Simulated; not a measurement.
# OsN2, a composed functional: a self-consistent calculation at fixed positions

Program: an electronic-structure code (development build), plane waves with its own PAW datasets. The cell is a known structure type with other elements put in, at an estimated volume. It was generated, and needn't be a real material.

## Input

Lengths are in Å, energies in eV and positions fractional. Keys for the starting density, mixing and convergence are left out.

```yaml
crystal:
  lattice:
    - [0.0, 2.390625, 2.390625]
    - [2.390625, 0.0, 2.390625]
    - [2.390625, 2.390625, 0.0]
  atoms:
    - { symbol: Os, position: [0.0, 0.0, 0.0], spin: 2.0 }
    - { symbol: "N", position: [0.25, 0.25, 0.25] }
    - { symbol: "N", position: [0.75, 0.75, 0.75] }
kpoints:
  mp_grid: { grid: [6, 6, 6], shift: [0, 0, 0] }
magnetization:
  spin_polarized: true
scf:
  occupations: { method: fermi_dirac }
hamiltonian:
  pseudopotentials: { kind: paw }
  xc:
    exchange: pbe
    correlation: pbe
    exx: { coeff: 0.397, omega: 0.252 }
basis:
  ecutwfc: 420
```

## Result

- Free energy: -12150.0766 eV per cell, -4050.0255 eV per atom (its zero depends on the PAW datasets)
- Energy extrapolated to zero smearing: -12150.0578 eV per cell
- Valence electrons: 26
- k-points at the start of the run: 16
- Spin: collinear
- Total spin moment of the cell: about 1.9 μB

Electrons near each atom are the smooth valence density's integral over a sphere (radii in Å: Os 1.40, N 1.02). The spheres may overlap, only waves up to 11 Å⁻¹ are summed, and the values aren't ionic charges. The spin moments are the program's own, from other spheres that don't overlap.

| Atom | Electrons | Spin moment, μB |
|---|---|---|
| Os 1 | 15.52 | 0.72 |
| N 2 | 5.07 | 0.38 |
| N 3 | 5.07 | 0.38 |

Long-wave Fourier components of the smooth valence density, as its integral over the cell times exp(-iG·r), in electrons:

| h k l | d, Å | Re | Im |
|---|---|---|---|
| 0 0 1 | 2.760 | 8.16 | 0.00 |
| 0 1 0 | 2.760 | 8.16 | 0.00 |
| 1 0 0 | 2.760 | 8.16 | 0.00 |
| 1 1 1 | 2.760 | 8.16 | 0.00 |
| 0 1 1 | 2.391 | 1.39 | 0.00 |
| 1 0 1 | 2.391 | 1.39 | 0.00 |
| 1 1 0 | 2.391 | 1.39 | 0.00 |
| 0 1 -1 | 1.690 | 6.43 | 0.00 |
| 1 0 -1 | 1.690 | 6.43 | 0.00 |
| 1 1 2 | 1.690 | 6.43 | 0.00 |
| 1 2 1 | 1.690 | 6.43 | 0.00 |
| 1 -1 0 | 1.690 | 6.43 | 0.00 |
| 2 1 1 | 1.690 | 6.43 | 0.00 |
| 0 1 2 | 1.442 | 2.23 | 0.00 |

This state isn't known to be the ground state.
